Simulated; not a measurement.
# V2Cu2Li2O8, PBE: a self-consistent calculation at fixed positions

Program: an electronic-structure code (development build), plane waves with its own PAW datasets. The cell is a slab in vacuum. It was generated, and needn't be a real material.

## Input

Lengths are in Å, energies in eV and positions fractional. Keys for the starting density, mixing and convergence are left out.

```yaml
crystal:
  lattice:
    - [6.096523, 0.0, 0.0]
    - [3.052167, -5.322793, 0.0]
    - [0.0, 0.0, 16.294551]
  atoms:
    - { symbol: V, position: [0.553482, 0.521975, 0.074609] }
    - { symbol: V, position: [0.258765, 0.162361, 0.147456] }
    - { symbol: Cu, position: [0.755103, 0.64906, 0.261982] }
    - { symbol: Cu, position: [0.280506, 0.631475, 0.254999] }
    - { symbol: Li, position: [0.772199, 0.137964, 0.265388] }
    - { symbol: Li, position: [0.897514, 0.840512, 0.104582] }
    - { symbol: O, position: [0.205828, 0.679536, 0.039043] }
    - { symbol: O, position: [0.695916, 0.719744, 0.036294] }
    - { symbol: O, position: [0.574054, 0.001006, 0.177179] }
    - { symbol: O, position: [0.095597, 0.986615, 0.18101] }
    - { symbol: O, position: [0.227256, 0.190693, 0.030978] }
    - { symbol: O, position: [0.071537, 0.469913, 0.176364] }
    - { symbol: O, position: [0.703228, 0.207407, 0.033974] }
    - { symbol: O, position: [0.584006, 0.484031, 0.181564] }
kpoints:
  mp_grid: { grid: [4, 4, 1], shift: [0.0, 0.0, 0.0] }
magnetization:
  spin_polarized: false
scf:
  occupations: { method: fermi_dirac }
  lower_state_search: "off"
hamiltonian:
  pseudopotentials: { kind: paw }
  xc: pbe
basis:
  ecutwfc: 420
```

## Result

- Free energy: -24018.5122 eV per cell, -1715.6080 eV per atom (its zero depends on the PAW datasets)
- Energy extrapolated to zero smearing: -24018.3053 eV per cell
- Valence electrons: 118
- k-points at the start of the run: 10
- Spin: not polarised

Electrons near each atom are the smooth valence density's integral over a sphere (radii in Å: V 1.40, Cu 1.40, Li 1.40, O 0.95). The spheres may overlap, only waves up to 11 Å⁻¹ are summed, and the values aren't ionic charges.

| Atom | Electrons |
|---|---|
| V 1 | 13.29 |
| V 2 | 13.74 |
| Cu 3 | 18.08 |
| Cu 4 | 18.21 |
| Li 5 | 2.51 |
| Li 6 | 3.22 |
| O 7 | 5.40 |
| O 8 | 5.40 |
| O 9 | 5.64 |
| O 10 | 5.57 |
| O 11 | 5.32 |
| O 12 | 5.64 |
| O 13 | 5.44 |
| O 14 | 5.69 |

Long-wave Fourier components of the smooth valence density, as its integral over the cell times exp(-iG·r), in electrons:

| h k l | d, Å | Re | Im |
|---|---|---|---|
| 0 0 1 | 16.295 | 52.8 | -84.5 |
| 0 0 2 | 8.147 | -27.8 | -47.3 |
| 0 0 3 | 5.431 | -7.55 | 11.4 |
| 0 1 0 | 5.323 | -23.8 | 17.9 |
| 1 1 0 | 5.292 | 1.15 | -7.14 |
| 1 0 0 | 5.289 | -12.5 | -3.74 |
| 0 1 1 | 5.060 | 14.6 | 15.1 |
| 0 1 -1 | 5.060 | -22.2 | -24.1 |
| 1 1 1 | 5.033 | -3.04 | -3.27 |
| 1 1 -1 | 5.033 | 6.90 | -5.55 |
| 1 0 1 | 5.030 | -12.6 | 3.21 |
| 1 0 -1 | 5.030 | -5.01 | -10.0 |
| 0 1 2 | 4.456 | 4.30 | -19.7 |
| 0 1 -2 | 4.456 | 20.7 | -19.6 |

This state isn't known to be the ground state.
